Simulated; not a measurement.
# Rh3Cr3As3, PBE: a self-consistent calculation at fixed positions

Program: an electronic-structure code (development build), plane waves with its own PAW datasets. The cell is strained, with displaced atoms. It was generated, and needn't be a real material.

## Input

Lengths are in Å, energies in eV and positions fractional. Keys for the starting density, mixing and convergence are left out.

```yaml
crystal:
  lattice:
    - [6.247152, -0.088154, -0.106119]
    - [-3.19992, 5.681483, -0.038665]
    - [-0.061803, -0.061684, 3.738955]
  atoms:
    - { symbol: Rh, position: [0.221773, 0.989725, 0.984699] }
    - { symbol: Rh, position: [0.737318, 0.780401, 0.97889] }
    - { symbol: Rh, position: [0.048345, 0.281944, 0.014752] }
    - { symbol: Cr, position: [0.655308, 0.048826, 0.528619] }
    - { symbol: Cr, position: [0.376173, 0.411217, 0.523922] }
    - { symbol: Cr, position: [0.005164, 0.584793, 0.466212] }
    - { symbol: As, position: [0.003401, 0.017403, 0.499439] }
    - { symbol: As, position: [0.333259, 0.695003, 0.035674] }
    - { symbol: As, position: [0.68798, 0.341491, 0.029057] }
kpoints:
  mp_grid: { grid: [4, 3, 5], shift: [0.5, 0.5, 0.0] }
magnetization:
  spin_polarized: false
scf:
  occupations: { method: fermi_dirac }
  lower_state_search: "off"
hamiltonian:
  pseudopotentials: { kind: paw }
  xc: pbe
basis:
  ecutwfc: 420
```

## Result

- Free energy: -43909.1651 eV per cell, -4878.7961 eV per atom (its zero depends on the PAW datasets)
- Energy extrapolated to zero smearing: -43908.9361 eV per cell
- Valence electrons: 138
- k-points at the start of the run: 30
- Spin: not polarised

Electrons near each atom are the smooth valence density's integral over a sphere (radii in Å: Rh 1.40, Cr 1.40, As 1.40). The spheres may overlap, only waves up to 11 Å⁻¹ are summed, and the values aren't ionic charges.

| Atom | Electrons |
|---|---|
| Rh 1 | 16.66 |
| Rh 2 | 16.58 |
| Rh 3 | 16.77 |
| Cr 4 | 13.42 |
| Cr 5 | 13.29 |
| Cr 6 | 13.34 |
| As 7 | 15.04 |
| As 8 | 14.68 |
| As 9 | 14.34 |

Long-wave Fourier components of the smooth valence density, as its integral over the cell times exp(-iG·r), in electrons:

| h k l | d, Å | Re | Im |
|---|---|---|---|
| 0 1 0 | 5.633 | 6.75 | -3.09 |
| 1 -1 0 | 5.528 | 6.04 | 8.76 |
| 1 0 0 | 5.396 | 13.6 | -2.54 |
| 0 0 1 | 3.736 | 16.7 | -1.68 |
| 1 -2 0 | 3.259 | 11.6 | -2.14 |
| 1 1 0 | 3.178 | 8.11 | -0.58 |
| 0 1 -1 | 3.163 | -1.53 | 0.42 |
| 1 0 -1 | 3.139 | -3.51 | -0.04 |
| 2 -1 0 | 3.121 | 5.78 | -4.34 |
| 1 -1 -1 | 3.115 | -2.69 | -7.93 |
| 1 -1 1 | 3.075 | -3.64 | 3.64 |
| 0 1 1 | 3.067 | -0.77 | 11.3 |
| 1 0 1 | 3.008 | -6.35 | -6.18 |
| 0 2 0 | 2.817 | 4.93 | 4.66 |

This state isn't known to be the ground state.
